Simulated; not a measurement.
# Se3Cr2K2, PBEsol: a self-consistent calculation at fixed positions

Program: an electronic-structure code (development build), plane waves with its own PAW datasets. The cell is a crystal's, with a point defect. It was generated, and needn't be a real material.

## Input

Lengths are in Å, energies in eV and positions fractional. Keys for the starting density, mixing and convergence are left out.

```yaml
crystal:
  lattice:
    - [3.228063, 5.593785, 0.000167]
    - [3.228769, -1.865003, 0.000158]
    - [-1.075188, 1.86479, -7.248807]
  atoms:
    - { symbol: Se, position: [0.348311, 0.395948, 0.20207] }
    - { symbol: Se, position: [0.143812, 0.24615, 0.841349] }
    - { symbol: Se, position: [0.61941, 0.629964, 0.802211] }
    - { symbol: Cr, position: [0.199314, 0.795716, 0.037624] }
    - { symbol: Cr, position: [0.710095, 0.137974, 0.001072] }
    - { symbol: K, position: [0.990078, 0.540332, 0.526717] }
    - { symbol: K, position: [0.51926, 0.944728, 0.481664] }
kpoints:
  mp_grid: { grid: [3, 5, 3], shift: [0.0, 0.5, 0.5] }
magnetization:
  spin_polarized: false
scf:
  occupations: { method: fermi_dirac }
  lower_state_search: "off"
hamiltonian:
  pseudopotentials: { kind: paw }
  xc: pbesol
basis:
  ecutwfc: 420
```

## Result

- Free energy: -26002.4830 eV per cell, -3714.6404 eV per atom (its zero depends on the PAW datasets)
- Energy extrapolated to zero smearing: -26002.3031 eV per cell
- Valence electrons: 94
- k-points at the start of the run: 23
- Spin: not polarised

Electrons near each atom are the smooth valence density's integral over a sphere (radii in Å: Se 1.40, Cr 1.40, K 1.40). The spheres may overlap, only waves up to 11 Å⁻¹ are summed, and the values aren't ionic charges.

| Atom | Electrons |
|---|---|
| Se 1 | 15.15 |
| Se 2 | 15.13 |
| Se 3 | 15.13 |
| Cr 4 | 13.32 |
| Cr 5 | 13.07 |
| K 6 | 7.90 |
| K 7 | 7.91 |

Long-wave Fourier components of the smooth valence density, as its integral over the cell times exp(-iG·r), in electrons:

| h k l | d, Å | Re | Im |
|---|---|---|---|
| 0 0 1 | 7.249 | 27.2 | 9.68 |
| 1 0 0 | 6.388 | -9.19 | -11.8 |
| 1 0 1 | 5.186 | -13.5 | -0.50 |
| 1 0 -1 | 4.478 | 12.5 | -12.6 |
| 0 0 2 | 3.624 | 5.97 | 6.16 |
| 0 1 0 | 3.611 | -8.11 | -5.09 |
| 0 1 -1 | 3.611 | 7.34 | -6.78 |
| 1 0 2 | 3.372 | 3.43 | 8.19 |
| 1 -1 1 | 3.195 | 1.05 | 12.6 |
| 2 0 0 | 3.194 | -11.4 | -22.7 |
| 1 1 0 | 3.194 | -4.24 | 0.89 |
| 1 -1 0 | 3.096 | 4.70 | 10.2 |
| 2 0 1 | 3.096 | -0.09 | -11.7 |
| 1 1 -1 | 3.095 | -6.87 | 13.5 |

This state isn't known to be the ground state.
